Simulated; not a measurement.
# Ca2Cr6O8, a composed functional: a self-consistent calculation at fixed positions

Program: an electronic-structure code (development build), plane waves with its own PAW datasets. The cell is a known structure type with other elements put in, at an estimated volume. It was generated, and needn't be a real material.

## Input

Lengths are in Å, energies in eV and positions fractional. Keys for the starting density, mixing and convergence are left out.

```yaml
crystal:
  lattice:
    - [5.66929794, 0.0, 0.0]
    - [0.0, 5.66929794, 0.0]
    - [0.0, 0.0, 5.66929794]
  atoms:
    - { symbol: Ca, position: [0.0, 0.0, 0.0] }
    - { symbol: Ca, position: [0.5, 0.5, 0.5] }
    - { symbol: Cr, position: [0.25, 0.0, 0.5] }
    - { symbol: Cr, position: [0.5, 0.75, 0.0] }
    - { symbol: Cr, position: [0.75, 0.0, 0.5] }
    - { symbol: Cr, position: [0.5, 0.25, 0.0] }
    - { symbol: Cr, position: [0.0, 0.5, 0.75] }
    - { symbol: Cr, position: [0.0, 0.5, 0.25] }
    - { symbol: O, position: [0.25, 0.25, 0.25] }
    - { symbol: O, position: [0.25, 0.75, 0.75] }
    - { symbol: O, position: [0.75, 0.75, 0.25] }
    - { symbol: O, position: [0.75, 0.25, 0.75] }
    - { symbol: O, position: [0.75, 0.75, 0.75] }
    - { symbol: O, position: [0.75, 0.25, 0.25] }
    - { symbol: O, position: [0.25, 0.25, 0.75] }
    - { symbol: O, position: [0.25, 0.75, 0.25] }
kpoints:
  mp_grid: { grid: [3, 3, 3], shift: [0.0, 0.0, 0.0] }
magnetization:
  spin_polarized: false
scf:
  occupations: { method: fermi_dirac, width: 0.034 }
  lower_state_search: "off"
hamiltonian:
  pseudopotentials: { kind: paw }
  xc:
    exchange: { pbe: { weight: 1.0, kappa: 0.566, mu: 0.1809 } }
    correlation: { pbe: { weight: 1.0, beta: 0.0385 } }
basis:
  ecutwfc: 420
```

## Result

- Free energy: -28357.0040 eV per cell, -1772.3127 eV per atom (its zero depends on the PAW datasets)
- Energy extrapolated to zero smearing: -28356.9645 eV per cell
- Valence electrons: 152
- k-points at the start of the run: 4
- Spin: not polarised

Electrons near each atom are the smooth valence density's integral over a sphere (radii in Å: Ca 1.40, Cr 1.40, O 0.95). The spheres may overlap, only waves up to 11 Å⁻¹ are summed, and the values aren't ionic charges.

| Atom | Electrons |
|---|---|
| Ca 1 | 8.69 |
| Ca 2 | 8.69 |
| Cr 3 | 13.71 |
| Cr 4 | 13.71 |
| Cr 5 | 13.71 |
| Cr 6 | 13.71 |
| Cr 7 | 13.71 |
| Cr 8 | 13.71 |
| O 9 | 5.69 |
| O 10 | 5.69 |
| O 11 | 5.69 |
| O 12 | 5.69 |
| O 13 | 5.69 |
| O 14 | 5.69 |
| O 15 | 5.69 |
| O 16 | 5.69 |

Long-wave Fourier components of the smooth valence density, as its integral over the cell times exp(-iG·r), in electrons:

| h k l | d, Å | Re | Im |
|---|---|---|---|
| 0 1 1 | 4.009 | -7.89 | 0.00 |
| 0 1 -1 | 4.009 | -7.89 | 0.00 |
| 1 0 1 | 4.009 | -7.89 | 0.00 |
| 1 0 -1 | 4.009 | -7.89 | 0.00 |
| 1 1 0 | 4.009 | -7.89 | 0.00 |
| 1 -1 0 | 4.009 | -7.89 | 0.00 |
| 0 0 2 | 2.835 | -5.18 | 0.00 |
| 0 2 0 | 2.835 | -5.18 | 0.00 |
| 2 0 0 | 2.835 | -5.18 | 0.00 |
| 0 1 2 | 2.535 | 33.0 | 0.00 |
| 0 1 -2 | 2.535 | 33.0 | 0.00 |
| 0 2 1 | 2.535 | -33.0 | 0.00 |
| 0 2 -1 | 2.535 | -33.0 | 0.00 |
| 1 0 2 | 2.535 | -33.0 | 0.00 |

This state isn't known to be the ground state.
